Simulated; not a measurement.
# Y2K2S4, r2SCAN: a self-consistent calculation at fixed positions

Program: an electronic-structure code (development build), plane waves with its own PAW datasets. The cell is strained, with displaced atoms. It was generated, and needn't be a real material.

## Input

Lengths are in Å, energies in eV and positions fractional. Keys for the starting density, mixing and convergence are left out.

```yaml
crystal:
  lattice:
    - [6.09615, 3.706528, 0.111375]
    - [-1.961456, 3.584255, -0.043199]
    - [0.104891, -2.419421, 7.395168]
  atoms:
    - { symbol: "Y", position: [0.250346, 0.701678, 0.507846] }
    - { symbol: "Y", position: [0.762994, 0.253525, 0.500229] }
    - { symbol: K, position: [0.990546, 0.989822, 0.002621] }
    - { symbol: K, position: [0.484796, 0.508997, 0.005095] }
    - { symbol: S, position: [0.110199, 0.361349, 0.705865] }
    - { symbol: S, position: [0.634988, 0.808868, 0.70429] }
    - { symbol: S, position: [0.349668, 0.087893, 0.287576] }
    - { symbol: S, position: [0.89379, 0.647241, 0.306136] }
kpoints:
  mp_grid: { grid: [3, 5, 3], shift: [0.5, 0.5, 0.0] }
magnetization:
  spin_polarized: false
scf:
  occupations: { method: fermi_dirac }
  lower_state_search: "off"
hamiltonian:
  pseudopotentials: { kind: paw }
  xc: r2scan
basis:
  ecutwfc: 500
```

## Result

- Free energy: -14444.6283 eV per cell, -1805.5785 eV per atom (its zero depends on the PAW datasets)
- Energy extrapolated to zero smearing: -14444.6283 eV per cell
- Valence electrons: 64
- k-points at the start of the run: 23
- Spin: not polarised

Electrons near each atom are the smooth valence density's integral over a sphere (radii in Å: Y 1.40, K 1.40, S 1.32). The spheres may overlap, only waves up to 11 Å⁻¹ are summed, and the values aren't ionic charges.

| Atom | Electrons |
|---|---|
| Y 1 | 8.74 |
| Y 2 | 8.77 |
| K 3 | 7.86 |
| K 4 | 7.84 |
| S 5 | 5.42 |
| S 6 | 5.39 |
| S 7 | 5.37 |
| S 8 | 5.42 |

Long-wave Fourier components of the smooth valence density, as the integral over the cell of the density times exp(-iG·r), in electrons:

| h k l | d, Å | Re | Im |
|---|---|---|---|
| 0 0 1 | 7.388 | -8.99 | 0.13 |
| 1 0 0 | 7.070 | 2.41 | -0.75 |
| 1 0 -1 | 5.468 | -0.20 | -0.36 |
| 1 0 1 | 4.810 | -2.44 | -0.70 |
| 0 1 -1 | 3.956 | 2.48 | 2.38 |
| 0 1 0 | 3.911 | -2.31 | 2.17 |
| 0 0 2 | 3.694 | 12.4 | -1.10 |
| 1 1 -1 | 3.568 | 2.18 | 0.40 |
| 2 0 0 | 3.535 | -0.81 | 2.63 |
| 1 0 -2 | 3.460 | 0.41 | -0.47 |
| 1 1 0 | 3.432 | 10.1 | -0.12 |
| 1 -1 0 | 3.413 | 1.04 | 2.59 |
| 2 0 -1 | 3.360 | 10.4 | 0.80 |
| 1 -1 1 | 3.347 | 9.98 | -0.10 |

This state isn't known to be the ground state.
